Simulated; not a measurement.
# Fe2C2O6, PBE +U: a self-consistent calculation at fixed positions

Program: an electronic-structure code (development build), plane waves with its own PAW datasets. The cell matches entry 9016476 of the Crystallography Open Database, at 1.050 times its volume per atom.

## Input

Lengths are in Å, energies in eV and positions fractional. Keys for the starting density, mixing and convergence are left out.

```yaml
crystal:
  lattice:
    - [2.28759899, 1.32075051, 4.48170216]
    - [-2.28759899, 1.32075051, 4.48170216]
    - [0.0, -2.64149086, 4.48170216]
  atoms:
    - { symbol: Fe, position: [0.0, 0.0, 0.0], spin: 4.0 }
    - { symbol: Fe, position: [0.5, 0.5, 0.5], spin: -4.0 }
    - { symbol: C, position: [0.25, 0.25, 0.25], spin: 0.0 }
    - { symbol: C, position: [0.75, 0.75, 0.75], spin: 0.0 }
    - { symbol: O, position: [0.5288, 0.9712, 0.25], spin: 0.0 }
    - { symbol: O, position: [0.25, 0.5288, 0.9712], spin: 0.0 }
    - { symbol: O, position: [0.9712, 0.25, 0.5288], spin: 0.0 }
    - { symbol: O, position: [0.4712, 0.0288, 0.75], spin: 0.0 }
    - { symbol: O, position: [0.75, 0.4712, 0.0288], spin: 0.0 }
    - { symbol: O, position: [0.0288, 0.75, 0.4712], spin: 0.0 }
  symmetry: { detect: false, time_reversal: true }
kpoints:
  mp_grid: { grid: [5, 5, 5], shift: [0.5, 0.5, 0.5] }
magnetization:
  spin_polarized: true
scf:
  occupations: { method: fermi_dirac, width: 0.0103 }
  lower_state_search: "off"
hamiltonian:
  pseudopotentials: { kind: paw }
  xc: pbe
  hubbard:
    projectors: all-electron-ortho-atomic
    sites: [{ species: Fe, l: d, u_eff: 5.12 }]
basis:
  ecutwfc: 420
```

## Result

- Free energy: -12860.6921 eV per cell, -1286.0692 eV per atom (its zero depends on the PAW datasets)
- Energy extrapolated to zero smearing: -12860.6921 eV per cell
- Valence electrons: 76
- k-points at the start of the run: 63
- Spin: collinear
- Total spin moment of the cell: about 0.0 μB

Electrons near each atom are the smooth valence density's integral over a sphere (radii in Å: Fe 1.40, C 1.06, O 0.95). The spheres may overlap, only waves up to 11 Å⁻¹ are summed, and the values aren't ionic charges. The spin moments are the program's own, from other spheres that don't overlap.

| Atom | Electrons | Spin moment, μB |
|---|---|---|
| Fe 1 | 16.01 | 3.35 |
| Fe 2 | 16.01 | -3.35 |
| C 3 | 6.12 | 0.00 |
| C 4 | 6.12 | 0.00 |
| O 5 | 6.08 | 0.00 |
| O 6 | 6.08 | 0.00 |
| O 7 | 6.08 | 0.00 |
| O 8 | 6.08 | 0.00 |
| O 9 | 6.08 | 0.00 |
| O 10 | 6.08 | 0.00 |

Long-wave Fourier components of the smooth valence density, as its integral over the cell times exp(-iG·r), in electrons:

| h k l | d, Å | Re | Im |
|---|---|---|---|
| 0 0 1 | 3.801 | -0.03 | 0.00 |
| 0 1 0 | 3.801 | 0.03 | 0.00 |
| 1 1 0 | 3.413 | 13.5 | 0.00 |
| 1 0 1 | 3.413 | 13.5 | 0.00 |
| 0 1 1 | 3.413 | 13.4 | 0.00 |
| 2 1 1 | 2.563 | 29.1 | 0.00 |
| 1 2 1 | 2.563 | 29.1 | 0.00 |
| 1 1 2 | 2.563 | 29.1 | 0.00 |
| 0 1 -1 | 2.288 | 12.5 | 0.00 |
| 1 0 -1 | 2.288 | 12.3 | 0.00 |
| 1 -1 0 | 2.288 | 12.3 | 0.00 |
| 2 2 2 | 2.241 | -5.00 | 0.00 |
| 2 2 1 | 2.225 | 0.20 | 0.00 |
| 2 1 2 | 2.225 | -0.20 | 0.00 |

This state isn't known to be the ground state.
